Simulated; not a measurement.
# GaIn, PBE: a self-consistent calculation at fixed positions

Program: an electronic-structure code (development build), plane waves with its own PAW datasets. The cell is a known structure type with other elements put in, then strained and with its atoms displaced. It was generated, and needn't be a real material.

## Input

Lengths are in Å, energies in eV and positions fractional. Keys for the starting density, mixing and convergence are left out.

```yaml
crystal:
  lattice:
    - [0.016292, 2.865358, 2.846825]
    - [2.834323, -0.041467, 2.904585]
    - [2.798489, 2.887284, -0.005634]
  atoms:
    - { symbol: Ga, position: [0.273581, 0.229385, 0.291909] }
    - { symbol: In, position: [0.003259, 0.003133, 0.979384] }
kpoints:
  mp_grid: { grid: [6, 5, 6], shift: [0.5, 0.5, 0.5] }
magnetization:
  spin_polarized: false
scf:
  occupations: { method: fermi_dirac }
  lower_state_search: "off"
hamiltonian:
  pseudopotentials: { kind: paw }
  xc: pbe
basis:
  ecutwfc: 420
```

## Result

- Free energy: -9379.2026 eV per cell, -4689.6013 eV per atom (its zero depends on the PAW datasets)
- Energy extrapolated to zero smearing: -9379.1827 eV per cell
- Valence electrons: 26
- k-points at the start of the run: 90
- Spin: not polarised

Electrons near each atom are the smooth valence density's integral over a sphere (radii in Å: Ga 1.40, In 1.40). The spheres may overlap, only waves up to 11 Å⁻¹ are summed, and the values aren't ionic charges.

| Atom | Electrons |
|---|---|
| Ga 1 | 12.34 |
| In 2 | 11.79 |

Long-wave Fourier components of the smooth valence density, as its integral over the cell times exp(-iG·r), in electrons:

| h k l | d, Å | Re | Im |
|---|---|---|---|
| 0 1 0 | 3.355 | 9.50 | -9.70 |
| 0 0 1 | 3.298 | 5.57 | -8.12 |
| 1 1 1 | 3.292 | 10.8 | 9.88 |
| 1 0 0 | 3.266 | 6.67 | -9.53 |
| 1 0 1 | 2.897 | -0.89 | 4.37 |
| 1 1 0 | 2.878 | -1.60 | -0.14 |
| 0 1 1 | 2.808 | -1.60 | 1.94 |
| 0 1 -1 | 2.064 | 11.4 | 1.97 |
| 1 2 1 | 2.028 | 11.8 | -0.73 |
| 1 -1 0 | 2.023 | 11.5 | -1.92 |
| 2 1 1 | 2.019 | 11.1 | -2.58 |
| 1 1 2 | 2.010 | 10.6 | -2.57 |
| 1 0 -1 | 1.992 | 11.4 | 0.09 |
| 1 -1 1 | 1.757 | 0.56 | -4.77 |

This state isn't known to be the ground state.
